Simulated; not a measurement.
# CoS2Ca, HSE06: a self-consistent calculation at fixed positions

Program: an electronic-structure code (development build), plane waves with its own PAW datasets. The cell is a known structure type with other elements put in, at an estimated volume. It was generated, and needn't be a real material.

## Input

Lengths are in Å, energies in eV and positions fractional. Keys for the starting density, mixing and convergence are left out.

```yaml
crystal:
  lattice:
    - [1.83212657, 3.17333286, 0.0]
    - [-1.83212657, 3.17333286, 0.0]
    - [0.0, 0.0, 6.38275633]
  atoms:
    - { symbol: Co, position: [0.0, 0.0, 0.0], spin: 3.0 }
    - { symbol: S, position: [0.3333, 0.3334, 0.2247] }
    - { symbol: S, position: [0.6667, 0.6666, 0.7753] }
    - { symbol: Ca, position: [0.0, 0.0, 0.5] }
kpoints:
  mp_grid: { grid: [2, 2, 1], shift: [0, 0, 0] }
magnetization:
  spin_polarized: true
scf:
  occupations: { method: gaussian, width: 0.0124 }
hamiltonian:
  pseudopotentials: { kind: paw }
  xc: hse06
basis:
  ecutwfc: 420
```

## Result

The hybrid ran on the mesh above. Its free energy and density were then corrected to a 6×6×3 mesh, by adding the change that a PBE run showed between the two meshes.

- Free energy: -8752.4346 eV per cell, -2188.1087 eV per atom (its zero depends on the PAW datasets)
- Valence electrons: 39
- k-points at the start of the run: 3
- Spin: collinear
- Total spin moment of the cell: about 2.9 μB

Electrons near each atom are the smooth valence density's integral over a sphere (radii in Å: Co 1.39, S 1.32, Ca 1.40). The spheres may overlap, only waves up to 11 Å⁻¹ are summed, and the values aren't ionic charges. The spin moments are the program's own, from other spheres that don't overlap.

| Atom | Electrons | Spin moment, μB |
|---|---|---|
| Co 1 | 16.00 | 2.63 |
| S 2 | 5.47 | 0.10 |
| S 3 | 5.47 | 0.10 |
| Ca 4 | 8.60 | 0.05 |

Long-wave Fourier components of the smooth valence density, as its integral over the cell times exp(-iG·r), in electrons:

| h k l | d, Å | Re | Im |
|---|---|---|---|
| 0 0 1 | 6.383 | 8.80 | 0.00 |
| 0 0 2 | 3.191 | 13.0 | 0.00 |
| 0 1 0 | 3.173 | 15.7 | 0.00 |
| 1 0 0 | 3.173 | 15.7 | 0.00 |
| 1 1 0 | 3.173 | 15.7 | 0.00 |
| 0 1 1 | 2.841 | 2.23 | 0.00 |
| 0 1 -1 | 2.841 | 10.5 | 0.00 |
| 1 0 1 | 2.841 | 2.18 | 0.00 |
| 1 0 -1 | 2.841 | 10.5 | 0.00 |
| 1 1 1 | 2.841 | 10.5 | 0.00 |
| 1 1 -1 | 2.841 | 2.18 | 0.00 |
| 0 1 2 | 2.250 | 15.4 | 0.00 |
| 0 1 -2 | 2.250 | 16.5 | 0.00 |
| 1 0 2 | 2.250 | 15.3 | 0.00 |

This state isn't known to be the ground state. A hybrid can settle in a wrong state on a partly filled d or f shell, so these values are doubtful.
